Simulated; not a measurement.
# YbN2, BLYP with spin-orbit coupling: a self-consistent calculation at fixed positions

Program: an electronic-structure code (development build), plane waves with its own PAW datasets. The cell is a known structure type with other elements put in, at an estimated volume. It was generated, and needn't be a real material.

## Input

Lengths are in Å, energies in eV and positions fractional. Keys for the starting density, mixing and convergence are left out.

```yaml
crystal:
  lattice:
    - [0.0, 2.638253, 2.638253]
    - [2.638253, 0.0, 2.638253]
    - [2.638253, 2.638253, 0.0]
  atoms:
    - { symbol: Yb, position: [0.0, 0.0, 0.0] }
    - { symbol: "N", position: [0.25, 0.25, 0.25] }
    - { symbol: "N", position: [0.75, 0.75, 0.75] }
kpoints:
  mp_grid: { grid: [6, 6, 6], shift: [0.0, 0.0, 0.0] }
magnetization:
  noncollinear: true
  spin_orbit: true
scf:
  occupations: { method: fermi_dirac }
hamiltonian:
  pseudopotentials: { kind: paw_fr }
  xc: blyp
basis:
  ecutwfc: 420
```

## Result

- Free energy: -14604.1430 eV per cell, -4868.0477 eV per atom (its zero depends on the PAW datasets)
- Energy extrapolated to zero smearing: -14604.0646 eV per cell
- Valence electrons: 34
- k-points at the start of the run: 16
- Spin: spinor wavefunctions, with every site's spin moment under 0.01 μB

Electrons near each atom are the smooth valence density's integral over a sphere (radii in Å: Yb 1.40, N 1.02). The spheres may overlap, only waves up to 11 Å⁻¹ are summed, and the values aren't ionic charges.

| Atom | Electrons |
|---|---|
| Yb 1 | 22.41 |
| N 2 | 4.66 |
| N 3 | 4.66 |

Long-wave Fourier components of the smooth valence density, as its integral over the cell times exp(-iG·r), in electrons:

| h k l | d, Å | Re | Im |
|---|---|---|---|
| 0 0 1 | 3.046 | 16.5 | 0.00 |
| 0 1 0 | 3.046 | 16.5 | 0.00 |
| 1 0 0 | 3.046 | 16.5 | 0.00 |
| 1 1 1 | 3.046 | 16.5 | 0.00 |
| 0 1 1 | 2.638 | 8.98 | 0.00 |
| 1 0 1 | 2.638 | 8.98 | 0.00 |
| 1 1 0 | 2.638 | 8.98 | 0.00 |
| 1 2 1 | 1.865 | 14.4 | 0.00 |
| 2 1 1 | 1.865 | 14.4 | 0.00 |
| 0 1 -1 | 1.865 | 14.4 | 0.00 |
| 1 0 -1 | 1.865 | 14.4 | 0.00 |
| 1 1 2 | 1.865 | 14.4 | 0.00 |
| 1 -1 0 | 1.865 | 14.4 | 0.00 |
| 0 1 2 | 1.591 | 8.65 | 0.00 |

This state isn't known to be the ground state.
